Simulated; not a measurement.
# AuBr, PBE: a self-consistent calculation at fixed positions

Program: an electronic-structure code (development build), plane waves with its own PAW datasets. The cell is a known structure type with other elements put in, then strained and with its atoms displaced. It was generated, and needn't be a real material.

## Input

Lengths are in Å, energies in eV and positions fractional. Keys for the starting density, mixing and convergence are left out.

```yaml
crystal:
  lattice:
    - [0.014305, 2.840123, 2.845329]
    - [2.848804, 0.001087, 2.858547]
    - [2.843466, 2.848002, 0.006425]
  atoms:
    - { symbol: Au, position: [0.044918, 0.958199, 0.960526] }
    - { symbol: Br, position: [0.42776, 0.537213, 0.546614] }
kpoints:
  mp_grid: { grid: [6, 6, 6], shift: [0.0, 0.5, 0.5] }
magnetization:
  spin_polarized: false
scf:
  occupations: { method: fermi_dirac }
  lower_state_search: "off"
hamiltonian:
  pseudopotentials: { kind: paw }
  xc: pbe
basis:
  ecutwfc: 420
```

## Result

- Free energy: -15931.7663 eV per cell, -7965.8831 eV per atom (its zero depends on the PAW datasets)
- Energy extrapolated to zero smearing: -15931.7600 eV per cell
- Valence electrons: 26
- k-points at the start of the run: 108
- Spin: not polarised

Electrons near each atom are the smooth valence density's integral over a sphere (radii in Å: Au 1.40, Br 1.40). The spheres may overlap, only waves up to 11 Å⁻¹ are summed, and the values aren't ionic charges.

| Atom | Electrons |
|---|---|
| Au 1 | 17.80 |
| Br 2 | 6.18 |

Long-wave Fourier components of the smooth valence density, as its integral over the cell times exp(-iG·r), in electrons:

| h k l | d, Å | Re | Im |
|---|---|---|---|
| 1 1 1 | 3.292 | 9.04 | 3.13 |
| 0 1 0 | 3.290 | 9.01 | 4.06 |
| 0 0 1 | 3.282 | 9.11 | 4.06 |
| 1 0 0 | 3.270 | 9.17 | -4.95 |
| 1 1 0 | 2.849 | 13.6 | 0.32 |
| 1 0 1 | 2.844 | 13.6 | 0.01 |
| 0 1 1 | 2.839 | 11.9 | 4.27 |
| 1 2 1 | 2.018 | 7.17 | 3.21 |
| 0 1 -1 | 2.015 | 7.98 | 0.15 |
| 1 1 2 | 2.012 | 7.16 | 3.05 |
| 2 1 1 | 2.010 | 7.88 | -0.10 |
| 1 -1 0 | 2.006 | 6.73 | -3.25 |
| 1 0 -1 | 2.004 | 6.74 | -3.13 |
| 1 2 0 | 1.721 | 4.98 | 1.31 |

This state isn't known to be the ground state.
